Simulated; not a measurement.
# ZnPtC6N6, a composed functional: a self-consistent calculation at fixed positions

Program: an electronic-structure code (development build), plane waves with its own PAW datasets. The cell matches entry 4100933 of the Crystallography Open Database, at 1.000 times its volume per atom.

## Input

Lengths are in Å, energies in eV and positions fractional. Keys for the starting density, mixing and convergence are left out.

```yaml
crystal:
  lattice:
    - [0.0, 5.2552, 5.2552]
    - [5.2552, 0.0, 5.2552]
    - [5.2552, 5.2552, 0.0]
  atoms:
    - { symbol: Zn, position: [0.5, 0.5, 0.5] }
    - { symbol: Pt, position: [0.0, 0.0, 0.0] }
    - { symbol: C, position: [0.193, 0.193, 0.807] }
    - { symbol: C, position: [0.807, 0.807, 0.193] }
    - { symbol: C, position: [0.807, 0.193, 0.193] }
    - { symbol: C, position: [0.193, 0.807, 0.807] }
    - { symbol: C, position: [0.193, 0.807, 0.193] }
    - { symbol: C, position: [0.807, 0.193, 0.807] }
    - { symbol: "N", position: [0.2969, 0.2969, 0.7031] }
    - { symbol: "N", position: [0.7031, 0.7031, 0.2969] }
    - { symbol: "N", position: [0.7031, 0.2969, 0.2969] }
    - { symbol: "N", position: [0.2969, 0.7031, 0.7031] }
    - { symbol: "N", position: [0.2969, 0.7031, 0.2969] }
    - { symbol: "N", position: [0.7031, 0.2969, 0.7031] }
kpoints:
  mp_grid: { grid: [3, 3, 3], shift: [0.0, 0.0, 0.0] }
magnetization:
  spin_polarized: false
scf:
  occupations: { method: fermi_dirac, width: 0.1335 }
  lower_state_search: "off"
hamiltonian:
  pseudopotentials: { kind: paw }
  xc: { exchange: rpw86, correlation: pbe }
basis:
  ecutwfc: 420
```

## Result

- Free energy: -19803.2916 eV per cell, -1414.5208 eV per atom (its zero depends on the PAW datasets)
- Energy extrapolated to zero smearing: -19803.2916 eV per cell
- Valence electrons: 84
- k-points at the start of the run: 4
- Spin: not polarised

Electrons near each atom are the smooth valence density's integral over a sphere (radii in Å: Zn 1.40, Pt 1.40, C 1.06, N 1.02). The spheres may overlap, only waves up to 11 Å⁻¹ are summed, and the values aren't ionic charges.

| Atom | Electrons |
|---|---|
| Zn 1 | 11.40 |
| Pt 2 | 17.70 |
| C 3 | 4.96 |
| C 4 | 4.96 |
| C 5 | 4.96 |
| C 6 | 4.96 |
| C 7 | 4.96 |
| C 8 | 4.96 |
| N 9 | 5.50 |
| N 10 | 5.50 |
| N 11 | 5.50 |
| N 12 | 5.50 |
| N 13 | 5.50 |
| N 14 | 5.50 |

Long-wave Fourier components of the smooth valence density, as its integral over the cell times exp(-iG·r), in electrons:

| h k l | d, Å | Re | Im |
|---|---|---|---|
| 0 0 1 | 6.068 | 4.05 | 0.00 |
| 0 1 0 | 6.068 | 4.05 | 0.00 |
| 1 0 0 | 6.068 | 4.05 | 0.00 |
| 1 1 1 | 6.068 | 4.05 | 0.00 |
| 0 1 1 | 5.255 | 43.7 | 0.00 |
| 1 0 1 | 5.255 | 43.7 | 0.00 |
| 1 1 0 | 5.255 | 43.7 | 0.00 |
| 0 1 -1 | 3.716 | 13.9 | 0.00 |
| 1 0 -1 | 3.716 | 13.9 | 0.00 |
| 1 1 2 | 3.716 | 13.9 | 0.00 |
| 1 2 1 | 3.716 | 13.9 | 0.00 |
| 1 -1 0 | 3.716 | 13.9 | 0.00 |
| 2 1 1 | 3.716 | 13.9 | 0.00 |
| 0 1 2 | 3.169 | 3.14 | 0.00 |

This state isn't known to be the ground state.
